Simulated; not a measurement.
# RuFe2, PBE: a self-consistent calculation at fixed positions

Program: an electronic-structure code (development build), plane waves with its own PAW datasets. The cell is a known structure type with other elements put in, at an estimated volume. It was generated, and needn't be a real material.

## Input

Lengths are in Å, energies in eV and positions fractional. Keys for the starting density, mixing and convergence are left out.

```yaml
crystal:
  lattice:
    - [0.0, 2.726914, 2.726914]
    - [2.726914, 0.0, 2.726914]
    - [2.726914, 2.726914, 0.0]
  atoms:
    - { symbol: Ru, position: [0.0, 0.0, 0.0] }
    - { symbol: Fe, position: [0.25, 0.25, 0.25], spin: 3.92, spin_axis: [0.0, 0.0, 1.0] }
    - { symbol: Fe, position: [0.75, 0.75, 0.75], spin: 3.92, spin_axis: [0.71509, 0.0, 0.69903] }
kpoints:
  mp_grid: { grid: [6, 6, 6], shift: [0.0, 0.0, 0.0] }
magnetization:
  noncollinear: true
  spin_orbit: false
scf:
  occupations: { method: fermi_dirac }
hamiltonian:
  pseudopotentials: { kind: paw }
  xc: pbe
basis:
  ecutwfc: 420
```

## Result

The moments were held by a constraint that the input above leaves out: spin_locking {"lock_directions": true}.

- Free energy: -14837.2700 eV per cell, -4945.7567 eV per atom (its zero depends on the PAW datasets)
- Energy extrapolated to zero smearing: -14837.2058 eV per cell
- Valence electrons: 48
- k-points at the start of the run: 16
- Spin: spinor wavefunctions, with every site's spin moment under 0.01 μB

Electrons near each atom are the smooth valence density's integral over a sphere (radii in Å: Ru 1.40, Fe 1.40). The spheres may overlap, only waves up to 11 Å⁻¹ are summed, and the values aren't ionic charges.

| Atom | Electrons |
|---|---|
| Ru 1 | 15.70 |
| Fe 2 | 16.19 |
| Fe 3 | 16.19 |

Long-wave Fourier components of the smooth valence density, as its integral over the cell times exp(-iG·r), in electrons:

| h k l | d, Å | Re | Im |
|---|---|---|---|
| 0 1 0 | 3.149 | 9.99 | 0.00 |
| 1 0 0 | 3.149 | 9.99 | 0.00 |
| 1 1 1 | 3.149 | 9.99 | 0.00 |
| 0 0 1 | 3.149 | 9.99 | 0.00 |
| 0 1 1 | 2.727 | -12.8 | 0.00 |
| 1 0 1 | 2.727 | -12.8 | 0.00 |
| 1 1 0 | 2.727 | -12.8 | 0.00 |
| 1 2 1 | 1.928 | 21.5 | 0.00 |
| 1 -1 0 | 1.928 | 21.5 | 0.00 |
| 2 1 1 | 1.928 | 21.5 | 0.00 |
| 0 1 -1 | 1.928 | 21.5 | 0.00 |
| 1 0 -1 | 1.928 | 21.5 | 0.00 |
| 1 1 2 | 1.928 | 21.5 | 0.00 |
| 0 2 1 | 1.644 | 3.79 | 0.00 |
